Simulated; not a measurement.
# Be2P, PBE: a self-consistent calculation at fixed positions

Program: an electronic-structure code (development build), plane waves with its own PAW datasets. The cell is a known structure type with other elements put in, at an estimated volume. It was generated, and needn't be a real material.

## Input

Lengths are in Å, energies in eV and positions fractional. Keys for the starting density, mixing and convergence are left out.

```yaml
crystal:
  lattice:
    - [0.0, 2.430312, 2.430312]
    - [2.430312, 0.0, 2.430312]
    - [2.430312, 2.430312, 0.0]
  atoms:
    - { symbol: Be, position: [0.25, 0.25, 0.25] }
    - { symbol: Be, position: [0.75, 0.75, 0.75] }
    - { symbol: P, position: [0.0, 0.0, 0.0] }
kpoints:
  mp_grid: { grid: [6, 6, 6], shift: [0.0, 0.0, 0.0] }
magnetization:
  spin_polarized: false
scf:
  occupations: { method: fermi_dirac }
  lower_state_search: "off"
hamiltonian:
  pseudopotentials: { kind: paw }
  xc: pbe
basis:
  ecutwfc: 420
```

## Result

- Free energy: -940.2602 eV per cell, -313.4201 eV per atom (its zero depends on the PAW datasets)
- Energy extrapolated to zero smearing: -940.2469 eV per cell
- Valence electrons: 9
- k-points at the start of the run: 16
- Spin: not polarised

Electrons near each atom are the smooth valence density's integral over a sphere (radii in Å: Be 1.31, P 1.39). The spheres may overlap, only waves up to 11 Å⁻¹ are summed, and the values aren't ionic charges.

| Atom | Electrons |
|---|---|
| Be 1 | 2.74 |
| Be 2 | 2.74 |
| P 3 | 5.40 |

Long-wave Fourier components of the smooth valence density, as its integral over the cell times exp(-iG·r), in electrons:

| h k l | d, Å | Re | Im |
|---|---|---|---|
| 0 1 0 | 2.806 | 1.56 | 0.00 |
| 1 0 0 | 2.806 | 1.56 | 0.00 |
| 1 1 1 | 2.806 | 1.56 | 0.00 |
| 0 0 1 | 2.806 | 1.56 | 0.00 |
| 0 1 1 | 2.430 | 0.41 | 0.00 |
| 1 0 1 | 2.430 | 0.41 | 0.00 |
| 1 1 0 | 2.430 | 0.41 | 0.00 |
| 1 -1 0 | 1.718 | -0.10 | 0.00 |
| 1 2 1 | 1.718 | -0.10 | 0.00 |
| 2 1 1 | 1.718 | -0.10 | 0.00 |
| 0 1 -1 | 1.718 | -0.10 | 0.00 |
| 1 0 -1 | 1.718 | -0.10 | 0.00 |
| 1 1 2 | 1.718 | -0.10 | 0.00 |
| 0 2 1 | 1.466 | -0.27 | 0.00 |

This state isn't known to be the ground state.
